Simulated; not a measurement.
# Fe2B4Tm4, r2SCAN +U: a self-consistent calculation at fixed positions

Program: an electronic-structure code (development build), plane waves with its own PAW datasets. The cell is a known structure type with other elements put in, at an estimated volume. It was generated, and needn't be a real material.

## Input

Lengths are in Å, energies in eV and positions fractional. Keys for the starting density, mixing and convergence are left out.

```yaml
crystal:
  lattice:
    - [0.0, 3.7931712, 0.0]
    - [4.78858018, -1.8965861, 0.0]
    - [-0.44309086, 1.8965861, -7.98677336]
  atoms:
    - { symbol: Fe, position: [0.2715, 0.9142, 0.3712], spin: 4.0 }
    - { symbol: Fe, position: [0.7285, 0.0858, 0.6288], spin: -4.0 }
    - { symbol: B, position: [0.3537, 0.2705, 0.5631], spin: 0.0 }
    - { symbol: B, position: [0.6463, 0.7295, 0.4369], spin: 0.0 }
    - { symbol: B, position: [0.4951, 0.867, 0.8768], spin: 0.0 }
    - { symbol: B, position: [0.5049, 0.133, 0.1232], spin: 0.0 }
    - { symbol: Tm, position: [0.99902, 0.67164, 0.6736], spin: 2.0 }
    - { symbol: Tm, position: [0.00098, 0.32836, 0.3264], spin: -2.0 }
    - { symbol: Tm, position: [0.18866, 0.26872, 0.8914], spin: 2.0 }
    - { symbol: Tm, position: [0.81134, 0.73128, 0.1086], spin: -2.0 }
kpoints:
  mp_grid: { grid: [5, 4, 3], shift: [0.5, 0.5, 0.5] }
magnetization:
  spin_polarized: true
scf:
  occupations: { method: fermi_dirac }
hamiltonian:
  pseudopotentials: { kind: paw }
  xc: r2scan
  hubbard:
    projectors: all-electron-ortho-atomic
    sites:
      - { species: Fe, l: d, u_eff: 3.8 }
      - { species: Tm, l: f, u_eff: 2.23 }
basis:
  ecutwfc: 500
```

## Result

- Free energy: -61284.4633 eV per cell, -6128.4463 eV per atom (its zero depends on the PAW datasets)
- Energy extrapolated to zero smearing: -61284.3631 eV per cell
- Valence electrons: 136
- k-points at the start of the run: 30
- Spin: collinear
- Total spin moment of the cell: about 0.0 μB

Electrons near each atom are the smooth valence density's integral over a sphere (radii in Å: Fe 1.40, B 1.15, Tm 1.40). The spheres may overlap, only waves up to 11 Å⁻¹ are summed, and the values aren't ionic charges. The spin moments are the program's own, from other spheres that don't overlap.

| Atom | Electrons | Spin moment, μB |
|---|---|---|
| Fe 1 | 15.99 | 2.73 |
| Fe 2 | 15.99 | -2.73 |
| B 3 | 2.79 | 0.06 |
| B 4 | 2.79 | -0.05 |
| B 5 | 2.65 | 0.07 |
| B 6 | 2.65 | -0.07 |
| Tm 7 | 20.97 | 1.96 |
| Tm 8 | 20.98 | -1.96 |
| Tm 9 | 20.87 | 1.96 |
| Tm 10 | 20.87 | -1.96 |

Long-wave Fourier components of the smooth valence density, as its integral over the cell times exp(-iG·r), in electrons:

| h k l | d, Å | Re | Im |
|---|---|---|---|
| 0 0 1 | 7.987 | -8.56 | 0.00 |
| 0 1 0 | 4.781 | 3.57 | 0.00 |
| 0 1 -1 | 4.206 | -12.0 | 0.00 |
| 0 1 1 | 4.006 | -4.83 | 0.00 |
| 0 0 2 | 3.993 | -11.7 | 0.00 |
| 1 0 0 | 3.458 | 37.6 | 0.00 |
| 1 -1 1 | 3.458 | 37.5 | 0.00 |
| 1 0 1 | 3.428 | -1.02 | 0.00 |
| 1 -1 0 | 3.428 | -0.96 | 0.00 |
| 0 1 -2 | 3.152 | -30.9 | 0.00 |
| 0 1 2 | 2.985 | 43.2 | 0.00 |
| 1 0 -1 | 2.968 | -6.25 | 0.00 |
| 1 -1 2 | 2.968 | -6.26 | 0.01 |
| 1 0 2 | 2.913 | 32.6 | 0.00 |

This state isn't known to be the ground state. An open f shell has many self-consistent states, and a run often ends in a higher one.
